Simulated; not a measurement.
# F2AgCr, a composed functional: a self-consistent calculation at fixed positions

Program: an electronic-structure code (development build), plane waves with its own PAW datasets. The cell is a known structure type with other elements put in, then strained and with its atoms displaced. It was generated, and needn't be a real material.

## Input

Lengths are in Å, energies in eV and positions fractional. Keys for the starting density, mixing and convergence are left out.

```yaml
crystal:
  lattice:
    - [1.4682, 2.647513, -0.058222]
    - [-1.496864, 2.664062, -0.03494]
    - [-0.038522, -1.881588, 6.326542]
  atoms:
    - { symbol: F, position: [0.156614, 0.085115, 0.360519] }
    - { symbol: F, position: [0.841312, 0.880275, 0.618989] }
    - { symbol: Ag, position: [0.98137, 0.000565, 0.969094] }
    - { symbol: Cr, position: [0.50225, 0.508265, 0.485153], spin: 3.0 }
kpoints:
  mp_grid: { grid: [4, 4, 2], shift: [0, 0, 0] }
magnetization:
  spin_polarized: true
scf:
  occupations: { method: fermi_dirac, width: 0.0948 }
hamiltonian:
  pseudopotentials: { kind: paw }
  xc:
    exchange: hjs_pbesol
    correlation: pbesol
    exx: { coeff: 0.239, omega: 0.24 }
basis:
  ecutwfc: 420
```

## Result

The hybrid ran on the mesh above. Its free energy and density were then corrected to a 7×7×3 mesh, by adding the change that a PBEsol run showed between the two meshes.

- Free energy: -12503.3075 eV per cell, -3125.8269 eV per atom (its zero depends on the PAW datasets)
- Valence electrons: 47
- k-points at the start of the run: 20
- Spin: collinear
- Total spin moment of the cell: about 3.8 μB

Electrons near each atom are the smooth valence density's integral over a sphere (radii in Å: F 0.96, Ag 1.40, Cr 1.40). The spheres may overlap, only waves up to 11 Å⁻¹ are summed, and the values aren't ionic charges. The spin moments are the program's own, from other spheres that don't overlap.

| Atom | Electrons | Spin moment, μB |
|---|---|---|
| F 1 | 6.91 | 0.07 |
| F 2 | 6.91 | 0.07 |
| Ag 3 | 18.05 | 0.00 |
| Cr 4 | 14.61 | 2.86 |

Long-wave Fourier components of the smooth valence density, as its integral over the cell times exp(-iG·r), in electrons:

| h k l | d, Å | Re | Im |
|---|---|---|---|
| 0 0 1 | 6.292 | -4.56 | 1.56 |
| 0 0 2 | 3.146 | 21.1 | 6.68 |
| 1 1 -1 | 2.641 | 10.6 | 0.87 |
| 0 1 0 | 2.575 | 10.6 | 1.28 |
| 1 0 0 | 2.542 | 7.97 | 1.43 |
| 1 1 0 | 2.532 | 18.7 | 0.60 |
| 0 1 -1 | 2.510 | 17.8 | -3.40 |
| 1 0 -1 | 2.505 | 21.3 | -1.84 |
| 1 1 -2 | 2.349 | 8.16 | -4.63 |
| 0 1 1 | 2.275 | 8.49 | 0.61 |
| 1 0 1 | 2.232 | 7.99 | 2.93 |
| 1 0 -2 | 2.159 | -5.56 | -0.14 |
| 0 1 -2 | 2.145 | -4.16 | -1.68 |
| 1 1 1 | 2.136 | -4.32 | 1.53 |

This state isn't known to be the ground state.
